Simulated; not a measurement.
# Ba3P6Ga6, PBE: a self-consistent calculation at fixed positions

Program: an electronic-structure code (development build), plane waves with its own PAW datasets. The cell is a slab in vacuum. It was generated, and needn't be a real material.

## Input

Lengths are in Å, energies in eV and positions fractional. Keys for the starting density, mixing and convergence are left out.

```yaml
crystal:
  lattice:
    - [4.058889, 0.0, 0.0]
    - [1.985266, 6.953727, 0.0]
    - [0.0, 0.0, 27.5452575]
  atoms:
    - { symbol: Ba, position: [0.984965, 0.076185, 0.35809562] }
    - { symbol: Ba, position: [0.891863, 0.217113, 0.49963348] }
    - { symbol: Ba, position: [0.786427, 0.442666, 0.638718] }
    - { symbol: P, position: [0.249272, 0.423559, 0.40904548] }
    - { symbol: P, position: [0.175173, 0.578707, 0.54699041] }
    - { symbol: P, position: [0.112122, 0.744182, 0.69141694] }
    - { symbol: P, position: [0.617537, 0.734561, 0.30858307] }
    - { symbol: P, position: [0.518134, 0.936876, 0.44917793] }
    - { symbol: P, position: [0.444888, 0.094568, 0.58695644] }
    - { symbol: Ga, position: [0.235629, 0.542899, 0.32150485] }
    - { symbol: Ga, position: [0.131966, 0.717016, 0.46631686] }
    - { symbol: Ga, position: [0.051125, 0.914935, 0.60373236] }
    - { symbol: Ga, position: [0.711546, 0.613278, 0.38424602] }
    - { symbol: Ga, position: [0.618535, 0.783083, 0.5384241] }
    - { symbol: Ga, position: [0.482829, 0.986885, 0.67223683] }
kpoints:
  mp_grid: { grid: [5, 3, 1], shift: [0.0, 0.5, 0.0] }
magnetization:
  spin_polarized: false
scf:
  occupations: { method: fermi_dirac }
  lower_state_search: "off"
hamiltonian:
  pseudopotentials: { kind: paw }
  xc: pbe
efield:
  axis: 3
  dipole_correction: true
basis:
  ecutwfc: 420
```

## Result

- Free energy: -45084.8247 eV per cell, -3005.6550 eV per atom (its zero depends on the PAW datasets)
- Energy extrapolated to zero smearing: -45084.7044 eV per cell
- Valence electrons: 138
- k-points at the start of the run: 8
- Spin: not polarised

Electrons near each atom are the smooth valence density's integral over a sphere (radii in Å: Ba 1.40, P 1.39, Ga 1.40). The spheres may overlap, only waves up to 11 Å⁻¹ are summed, and the values aren't ionic charges.

| Atom | Electrons |
|---|---|
| Ba 1 | 7.34 |
| Ba 2 | 7.42 |
| Ba 3 | 7.36 |
| P 4 | 4.53 |
| P 5 | 4.53 |
| P 6 | 4.22 |
| P 7 | 4.54 |
| P 8 | 4.46 |
| P 9 | 4.62 |
| Ga 10 | 12.08 |
| Ga 11 | 12.06 |
| Ga 12 | 12.09 |
| Ga 13 | 12.26 |
| Ga 14 | 12.12 |
| Ga 15 | 11.90 |

Long-wave Fourier components of the smooth valence density, as its integral over the cell times exp(-iG·r), in electrons:

| h k l | d, Å | Re | Im |
|---|---|---|---|
| 0 0 1 | 27.545 | -100 | -0.96 |
| 0 0 2 | 13.773 | 23.3 | -0.64 |
| 0 0 3 | 9.182 | 27.0 | 3.85 |
| 0 1 0 | 6.954 | 2.25 | 35.1 |
| 0 0 4 | 6.886 | -22.4 | -5.38 |
| 0 1 1 | 6.742 | -0.54 | -1.22 |
| 0 1 -1 | 6.742 | -5.52 | -51.4 |
| 0 1 2 | 6.207 | 1.71 | -18.6 |
| 0 1 -2 | 6.207 | 6.15 | 37.5 |
| 0 1 3 | 5.543 | -3.45 | 9.46 |
| 0 1 -3 | 5.543 | -2.12 | -10.9 |
| 0 0 5 | 5.509 | -7.76 | 3.74 |
| 0 1 4 | 4.893 | 3.37 | 10.4 |
| 0 1 -4 | 4.893 | -3.54 | -4.72 |

This state isn't known to be the ground state.
